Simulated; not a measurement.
# Mg2Ga2Yb, HSE06: a self-consistent calculation at fixed positions

Program: an electronic-structure code (development build), plane waves with its own PAW datasets. The cell is a known structure type with other elements put in, at an estimated volume. It was generated, and needn't be a real material.

## Input

Lengths are in Å, energies in eV and positions fractional. Keys for the starting density, mixing and convergence are left out.

```yaml
crystal:
  lattice:
    - [4.307915, 0.0, 0.0]
    - [-2.153957, 3.730764, 0.0]
    - [0.0, 0.0, 7.176803]
  atoms:
    - { symbol: Mg, position: [0.3333, 0.6667, 0.6286] }
    - { symbol: Mg, position: [0.6667, 0.3333, 0.3714] }
    - { symbol: Ga, position: [0.3333, 0.6667, 0.2571] }
    - { symbol: Ga, position: [0.6667, 0.3333, 0.7429] }
    - { symbol: Yb, position: [0.0, 0.0, 0.0] }
kpoints:
  mp_grid: { grid: [3, 3, 2], shift: [0, 0, 0] }
magnetization:
  spin_polarized: false
scf:
  occupations: { method: gaussian, width: 0.0128 }
hamiltonian:
  pseudopotentials: { kind: paw }
  xc: hse06
basis:
  ecutwfc: 420
```

## Result

The hybrid ran on the mesh above. Its free energy and density were then corrected to a 5×5×3 mesh, by adding the change that a PBE run showed between the two meshes.

- Free energy: -25208.8643 eV per cell, -5041.7729 eV per atom (its zero depends on the PAW datasets)
- Valence electrons: 70
- k-points at the start of the run: 8
- Spin: not polarised

Electrons near each atom are the smooth valence density's integral over a sphere (radii in Å: Mg 1.40, Ga 1.40, Yb 1.40). The spheres may overlap, only waves up to 11 Å⁻¹ are summed, and the values aren't ionic charges.

| Atom | Electrons |
|---|---|
| Mg 1 | 9.11 |
| Mg 2 | 9.11 |
| Ga 3 | 12.06 |
| Ga 4 | 12.06 |
| Yb 5 | 22.07 |

Long-wave Fourier components of the smooth valence density, as its integral over the cell times exp(-iG·r), in electrons:

| h k l | d, Å | Re | Im |
|---|---|---|---|
| 0 0 1 | 7.177 | 8.28 | 0.00 |
| 0 1 0 | 3.731 | 0.57 | 0.00 |
| 1 0 0 | 3.731 | 0.57 | 0.00 |
| 1 -1 0 | 3.731 | 0.55 | 0.00 |
| 0 0 2 | 3.588 | -2.41 | 0.00 |
| 0 1 1 | 3.310 | 30.2 | 0.00 |
| 0 1 -1 | 3.310 | 15.6 | 0.00 |
| 1 0 1 | 3.310 | 15.6 | 0.00 |
| 1 0 -1 | 3.310 | 30.2 | 0.00 |
| 1 -1 1 | 3.310 | 30.2 | 0.00 |
| 1 -1 -1 | 3.310 | 15.6 | 0.00 |
| 0 1 2 | 2.586 | 33.7 | 0.00 |
| 0 1 -2 | 2.586 | 13.5 | 0.00 |
| 1 0 2 | 2.586 | 13.5 | 0.00 |

This state isn't known to be the ground state.
